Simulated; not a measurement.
# Hg4Pd2Sr2, a composed functional +U: a self-consistent calculation at fixed positions

Program: an electronic-structure code (development build), plane waves with its own PAW datasets. The cell is a known structure type with other elements put in, then strained and with its atoms displaced. It was generated, and needn't be a real material.

## Input

Lengths are in Å, energies in eV and positions fractional. Keys for the starting density, mixing and convergence are left out.

```yaml
crystal:
  lattice:
    - [4.468335, -0.010502, 0.008125]
    - [2.247024, -5.522106, -0.099231]
    - [-0.014725, -0.152913, -8.116395]
  atoms:
    - { symbol: Hg, position: [0.178305, 0.706655, 0.483032] }
    - { symbol: Hg, position: [0.92475, 0.256158, 0.941338] }
    - { symbol: Hg, position: [0.781665, 0.283006, 0.531082] }
    - { symbol: Hg, position: [0.119878, 0.688028, 0.086622] }
    - { symbol: Pd, position: [0.250839, 0.453883, 0.751204] }
    - { symbol: Pd, position: [0.763456, 0.584965, 0.230155] }
    - { symbol: Sr, position: [0.407001, 0.11447, 0.242591] }
    - { symbol: Sr, position: [0.540975, 0.916809, 0.730241] }
kpoints:
  mp_grid: { grid: [4, 3, 3], shift: [0.0, 0.5, 0.5] }
magnetization:
  spin_polarized: false
scf:
  occupations: { method: fermi_dirac }
  lower_state_search: "off"
hamiltonian:
  pseudopotentials: { kind: paw }
  xc: { exchange: r2scan, correlation: pbesol }
  hubbard:
    projectors: all-electron-ortho-atomic
    sites: [{ species: Pd, l: d, u_eff: 2.35 }]
basis:
  ecutwfc: 500
```

## Result

- Free energy: -76481.6337 eV per cell, -9560.2042 eV per atom (its zero depends on the PAW datasets)
- Energy extrapolated to zero smearing: -76481.5859 eV per cell
- Valence electrons: 136
- k-points at the start of the run: 19
- Spin: not polarised

Electrons near each atom are the smooth valence density's integral over a sphere (radii in Å: Hg 1.40, Pd 1.40, Sr 1.40). The spheres may overlap, only waves up to 11 Å⁻¹ are summed, and the values aren't ionic charges.

| Atom | Electrons |
|---|---|
| Hg 1 | 18.68 |
| Hg 2 | 18.63 |
| Hg 3 | 18.63 |
| Hg 4 | 18.85 |
| Pd 5 | 17.40 |
| Pd 6 | 17.61 |
| Sr 7 | 8.03 |
| Sr 8 | 8.03 |

Eigenvalues of the Hubbard occupation matrices (for one spin):

- Pd 5 4d: 0.96 0.97 0.98 0.98 0.98
- Pd 6 4d: 0.96 0.98 0.98 0.98 0.99

Long-wave Fourier components of the smooth valence density, as its integral over the cell times exp(-iG·r), in electrons:

| h k l | d, Å | Re | Im |
|---|---|---|---|
| 0 0 1 | 8.112 | -1.93 | -1.22 |
| 0 1 0 | 5.514 | -31.9 | 0.78 |
| 0 1 1 | 4.642 | 22.0 | -0.01 |
| 0 1 -1 | 4.483 | -22.6 | -3.85 |
| 1 1 0 | 4.148 | 13.3 | 5.82 |
| 1 0 0 | 4.134 | 24.7 | -4.22 |
| 0 0 2 | 4.056 | 7.51 | -11.2 |
| 1 0 -1 | 3.710 | 1.91 | 0.80 |
| 1 1 1 | 3.709 | -22.2 | -0.56 |
| 1 1 -1 | 3.678 | -6.57 | -10.8 |
| 1 0 1 | 3.658 | 23.1 | -4.92 |
| 0 1 2 | 3.328 | 20.1 | 0.09 |
| 0 1 -2 | 3.210 | -8.35 | -10.8 |
| 1 0 -2 | 2.921 | 27.9 | 1.53 |

This state isn't known to be the ground state.
